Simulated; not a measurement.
# K2Zn2P2F2, r2SCAN: a self-consistent calculation at fixed positions

Program: an electronic-structure code (development build), plane waves with its own PAW datasets. The cell is a known structure type with other elements put in, at an estimated volume. It was generated, and needn't be a real material.

## Input

Lengths are in Å, energies in eV and positions fractional. Keys for the starting density, mixing and convergence are left out.

```yaml
crystal:
  lattice:
    - [4.148733, 0.0, 0.0]
    - [0.0, 4.148733, 0.0]
    - [0.0, 0.0, 9.44012]
  atoms:
    - { symbol: K, position: [0.25, 0.25, 0.33177] }
    - { symbol: K, position: [0.75, 0.75, 0.66823] }
    - { symbol: Zn, position: [0.25, 0.75, 0.0] }
    - { symbol: Zn, position: [0.75, 0.25, 0.0] }
    - { symbol: P, position: [0.75, 0.75, 0.1491] }
    - { symbol: P, position: [0.25, 0.25, 0.8509] }
    - { symbol: F, position: [0.25, 0.75, 0.5] }
    - { symbol: F, position: [0.75, 0.25, 0.5] }
kpoints:
  mp_grid: { grid: [4, 4, 2], shift: [0.0, 0.0, 0.5] }
magnetization:
  spin_polarized: false
scf:
  occupations: { method: fermi_dirac }
  lower_state_search: "off"
hamiltonian:
  pseudopotentials: { kind: paw }
  xc: r2scan
basis:
  ecutwfc: 500
```

## Result

- Free energy: -12876.8087 eV per cell, -1609.6011 eV per atom (its zero depends on the PAW datasets)
- Energy extrapolated to zero smearing: -12876.7234 eV per cell
- Valence electrons: 66
- k-points at the start of the run: 6
- Spin: not polarised

Electrons near each atom are the smooth valence density's integral over a sphere (radii in Å: K 1.40, Zn 1.40, P 1.39, F 0.96). The spheres may overlap, only waves up to 11 Å⁻¹ are summed, and the values aren't ionic charges.

| Atom | Electrons |
|---|---|
| K 1 | 7.87 |
| K 2 | 7.87 |
| Zn 3 | 11.28 |
| Zn 4 | 11.28 |
| P 5 | 4.36 |
| P 6 | 4.36 |
| F 7 | 6.62 |
| F 8 | 6.62 |

Long-wave Fourier components of the smooth valence density, as its integral over the cell times exp(-iG·r), in electrons:

| h k l | d, Å | Re | Im |
|---|---|---|---|
| 0 0 1 | 9.440 | 6.03 | 0.00 |
| 0 0 2 | 4.720 | 24.4 | 0.00 |
| 0 1 1 | 3.798 | -6.35 | 0.00 |
| 0 1 -1 | 3.798 | 6.35 | 0.00 |
| 1 0 1 | 3.798 | -6.35 | 0.00 |
| 1 0 -1 | 3.798 | 6.35 | 0.00 |
| 0 0 3 | 3.147 | 12.8 | 0.00 |
| 0 1 2 | 3.116 | 12.6 | 0.00 |
| 0 1 -2 | 3.116 | -12.6 | 0.00 |
| 1 0 2 | 3.116 | 12.6 | 0.00 |
| 1 0 -2 | 3.116 | -12.6 | 0.00 |
| 1 1 0 | 2.934 | 14.4 | 0.00 |
| 1 -1 0 | 2.934 | -14.4 | 0.00 |
| 1 1 1 | 2.801 | 8.39 | 0.00 |

This state isn't known to be the ground state.
